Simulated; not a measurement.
# ReNiF6Sr2, r2SCAN +U: a self-consistent calculation at fixed positions

Program: an electronic-structure code (development build), plane waves with its own PAW datasets. The cell is a slab in vacuum. It was generated, and needn't be a real material.

## Input

Lengths are in Å, energies in eV and positions fractional. Keys for the starting density, mixing and convergence are left out.

```yaml
crystal:
  lattice:
    - [14.813336, 0.0, 0.0]
    - [1.105162, 5.599319, 0.0]
    - [0.0, 0.0, 14.072094]
  atoms:
    - { symbol: Re, position: [0.339338, 0.323732, 0.088918], spin: 2.0 }
    - { symbol: Ni, position: [0.13066, 0.944845, 0.045194], spin: -2.0 }
    - { symbol: F, position: [0.272257, 0.08146, 0.069596], spin: 0.0 }
    - { symbol: F, position: [0.044184, 0.272291, 0.026207], spin: 0.0 }
    - { symbol: F, position: [0.023498, 0.737722, 0.005771], spin: 0.0 }
    - { symbol: F, position: [0.220784, 0.640887, 0.072511], spin: 0.0 }
    - { symbol: F, position: [0.743486, 0.154524, 0.069107], spin: 0.0 }
    - { symbol: F, position: [0.556295, 0.686822, 0.014007], spin: 0.0 }
    - { symbol: Sr, position: [0.725425, 0.67652, 0.068404], spin: 0.0 }
    - { symbol: Sr, position: [0.558572, 0.187946, 0.025409], spin: 0.0 }
  symmetry: { detect: false, time_reversal: true }
kpoints:
  mp_grid: { grid: [2, 3, 1], shift: [0.5, 0.5, 0.0] }
magnetization:
  spin_polarized: true
scf:
  occupations: { method: fermi_dirac }
  lower_state_search: "off"
hamiltonian:
  pseudopotentials: { kind: paw }
  xc: r2scan
  hubbard:
    projectors: all-electron-ortho-atomic
    sites:
      - { species: Ni, l: d, u_eff: 2.57 }
      - { species: Re, l: d, u_eff: 3.77 }
basis:
  ecutwfc: 500
```

## Result

- Free energy: -28687.8371 eV per cell, -2868.7837 eV per atom (its zero depends on the PAW datasets)
- Energy extrapolated to zero smearing: -28687.8164 eV per cell
- Valence electrons: 95
- k-points at the start of the run: 3
- Spin: collinear
- Total spin moment of the cell: about 2.9 μB

Electrons near each atom are the smooth valence density's integral over a sphere (radii in Å: Re 1.40, Ni 1.38, F 0.96, Sr 1.40). The spheres may overlap, only waves up to 11 Å⁻¹ are summed, and the values aren't ionic charges. The spin moments are the program's own, from other spheres that don't overlap.

| Atom | Electrons | Spin moment, μB |
|---|---|---|
| Re 1 | 13.26 | 2.01 |
| Ni 2 | 16.73 | -1.71 |
| F 3 | 6.80 | 0.11 |
| F 4 | 6.62 | -0.07 |
| F 5 | 6.61 | -0.10 |
| F 6 | 6.71 | 0.03 |
| F 7 | 6.66 | -0.01 |
| F 8 | 6.66 | 0.00 |
| Sr 9 | 7.85 | -0.03 |
| Sr 10 | 7.90 | 0.00 |

Long-wave Fourier components of the smooth valence density, as its integral over the cell times exp(-iG·r), in electrons:

| h k l | d, Å | Re | Im |
|---|---|---|---|
| 1 0 0 | 14.533 | 1.61 | -20.2 |
| 0 0 1 | 14.072 | 86.9 | -29.0 |
| 1 0 1 | 10.110 | -6.01 | -15.8 |
| 1 0 -1 | 10.110 | 11.7 | -19.7 |
| 2 0 0 | 7.266 | -9.91 | -24.0 |
| 0 0 2 | 7.036 | 66.1 | -49.3 |
| 2 0 1 | 6.457 | -8.42 | -12.3 |
| 2 0 -1 | 6.457 | -4.68 | -36.2 |
| 1 0 2 | 6.333 | -9.38 | -9.57 |
| 1 0 -2 | 6.333 | 20.4 | -13.6 |
| 1 1 0 | 5.601 | 5.79 | 4.10 |
| 0 1 0 | 5.599 | 10.6 | -3.10 |
| 1 1 1 | 5.204 | 9.49 | 2.10 |
| 1 1 -1 | 5.204 | 3.00 | 2.92 |

This state isn't known to be the ground state.
